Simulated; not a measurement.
# Rh4Lu2, PBE: a self-consistent calculation at fixed positions

Program: an electronic-structure code (development build), plane waves with its own PAW datasets. The cell is a known structure type with other elements put in, then strained and with its atoms displaced. It was generated, and needn't be a real material.

## Input

Lengths are in Å, energies in eV and positions fractional. Keys for the starting density, mixing and convergence are left out.

```yaml
crystal:
  lattice:
    - [-0.013554, 3.720794, 3.637904]
    - [3.659052, 0.011052, 3.613298]
    - [3.648424, 3.68556, 0.02168]
  atoms:
    - { symbol: Rh, position: [0.607649, 0.619327, 0.641646] }
    - { symbol: Rh, position: [0.120137, 0.630257, 0.619145] }
    - { symbol: Rh, position: [0.606529, 0.605433, 0.132625] }
    - { symbol: Rh, position: [0.630787, 0.148179, 0.581509] }
    - { symbol: Lu, position: [0.011383, 0.016896, 0.988455] }
    - { symbol: Lu, position: [0.278197, 0.227478, 0.261455] }
kpoints:
  mp_grid: { grid: [4, 4, 4], shift: [0.0, 0.0, 0.0] }
magnetization:
  spin_polarized: false
scf:
  occupations: { method: fermi_dirac }
  lower_state_search: "off"
hamiltonian:
  pseudopotentials: { kind: paw }
  xc: pbe
basis:
  ecutwfc: 420
```

## Result

- Free energy: -55079.8416 eV per cell, -9179.9736 eV per atom (its zero depends on the PAW datasets)
- Energy extrapolated to zero smearing: -55079.7728 eV per cell
- Valence electrons: 118
- k-points at the start of the run: 36
- Spin: not polarised

Electrons near each atom are the smooth valence density's integral over a sphere (radii in Å: Rh 1.40, Lu 1.40). The spheres may overlap, only waves up to 11 Å⁻¹ are summed, and the values aren't ionic charges.

| Atom | Electrons |
|---|---|
| Rh 1 | 16.58 |
| Rh 2 | 16.57 |
| Rh 3 | 16.68 |
| Rh 4 | 16.67 |
| Lu 5 | 23.05 |
| Lu 6 | 23.08 |

Long-wave Fourier components of the smooth valence density, as the integral over the cell of the density times exp(-iG·r), in electrons:

| h k l | d, Å | Re | Im |
|---|---|---|---|
| 1 0 0 | 4.251 | -3.66 | -4.12 |
| 1 1 1 | 4.230 | 6.25 | -3.29 |
| 0 1 0 | 4.213 | 1.53 | -5.81 |
| 0 0 1 | 4.197 | -2.10 | -2.60 |
| 1 0 1 | 3.697 | 1.88 | 5.04 |
| 0 1 1 | 3.660 | -3.29 | -2.08 |
| 1 1 0 | 3.615 | 6.64 | -2.39 |
| 1 -1 0 | 2.610 | 30.6 | -5.39 |
| 2 1 1 | 2.601 | 30.0 | -5.84 |
| 1 1 2 | 2.593 | 30.4 | -0.06 |
| 1 0 -1 | 2.573 | 30.2 | -6.19 |
| 1 2 1 | 2.571 | 30.2 | -0.08 |
| 0 1 -1 | 2.568 | 31.2 | 3.37 |
| 2 0 1 | 2.235 | 29.4 | 24.0 |

This state isn't known to be the ground state.
